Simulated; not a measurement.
# Au2Ge2LuRbBr, r2SCAN: a self-consistent calculation at fixed positions

Program: an electronic-structure code (development build), plane waves with its own PAW datasets. The cell is a stack of two films. It was generated, and needn't be a real material.

## Input

Lengths are in Å, energies in eV and positions fractional. Keys for the starting density, mixing and convergence are left out.

```yaml
crystal:
  lattice:
    - [5.385037, -0.000755, -0.000115]
    - [1.967778, 4.076401, 0.000566]
    - [-0.000188, 0.001318, 8.839126]
  atoms:
    - { symbol: Au, position: [0.232912, 0.200285, 0.357421] }
    - { symbol: Au, position: [0.09104, 0.747986, 0.115655] }
    - { symbol: Ge, position: [0.020811, 0.802948, 0.420721] }
    - { symbol: Ge, position: [0.308338, 0.115554, 0.052387] }
    - { symbol: Lu, position: [0.656321, 0.424242, 0.250374] }
    - { symbol: Rb, position: [0.559195, 0.448289, 0.83753] }
    - { symbol: Br, position: [0.911824, 0.756468, 0.635566] }
kpoints:
  mp_grid: { grid: [4, 5, 2], shift: [0.0, 0.0, 0.0] }
magnetization:
  spin_polarized: false
scf:
  occupations: { method: gaussian, width: 0.0301 }
  lower_state_search: "off"
hamiltonian:
  pseudopotentials: { kind: paw }
  xc: r2scan
basis:
  ecutwfc: 500
```

## Result

- Free energy: -55748.1758 eV per cell, -7964.0251 eV per atom (its zero depends on the PAW datasets)
- Energy extrapolated to zero smearing: -55748.1736 eV per cell
- Valence electrons: 107
- k-points at the start of the run: 22
- Spin: not polarised

Electrons near each atom are the smooth valence density's integral over a sphere (radii in Å: Au 1.40, Ge 1.40, Lu 1.40, Rb 1.40, Br 1.40). The spheres may overlap, only waves up to 11 Å⁻¹ are summed, and the values aren't ionic charges.

| Atom | Electrons |
|---|---|
| Au 1 | 17.98 |
| Au 2 | 17.96 |
| Ge 3 | 13.48 |
| Ge 4 | 12.94 |
| Lu 5 | 22.67 |
| Rb 6 | 7.50 |
| Br 7 | 6.46 |

Long-wave Fourier components of the smooth valence density, as its integral over the cell times exp(-iG·r), in electrons:

| h k l | d, Å | Re | Im |
|---|---|---|---|
| 0 0 1 | 8.839 | 3.12 | -48.5 |
| 1 0 0 | 4.850 | 8.98 | -14.4 |
| 0 0 2 | 4.420 | -9.80 | 3.26 |
| 1 0 -1 | 4.252 | -2.98 | -1.96 |
| 1 0 1 | 4.252 | -18.6 | -10.2 |
| 1 1 0 | 4.127 | 10.3 | 5.26 |
| 0 1 0 | 4.077 | -6.27 | -2.77 |
| 1 1 1 | 3.739 | -1.19 | -11.2 |
| 1 1 -1 | 3.739 | 9.16 | 4.67 |
| 0 1 1 | 3.702 | -9.61 | 4.64 |
| 0 1 -1 | 3.701 | 7.90 | -5.89 |
| 1 0 -2 | 3.267 | 14.1 | -17.2 |
| 1 0 2 | 3.266 | 16.0 | -27.4 |
| 1 1 2 | 3.017 | -10.9 | 8.86 |

This state isn't known to be the ground state.
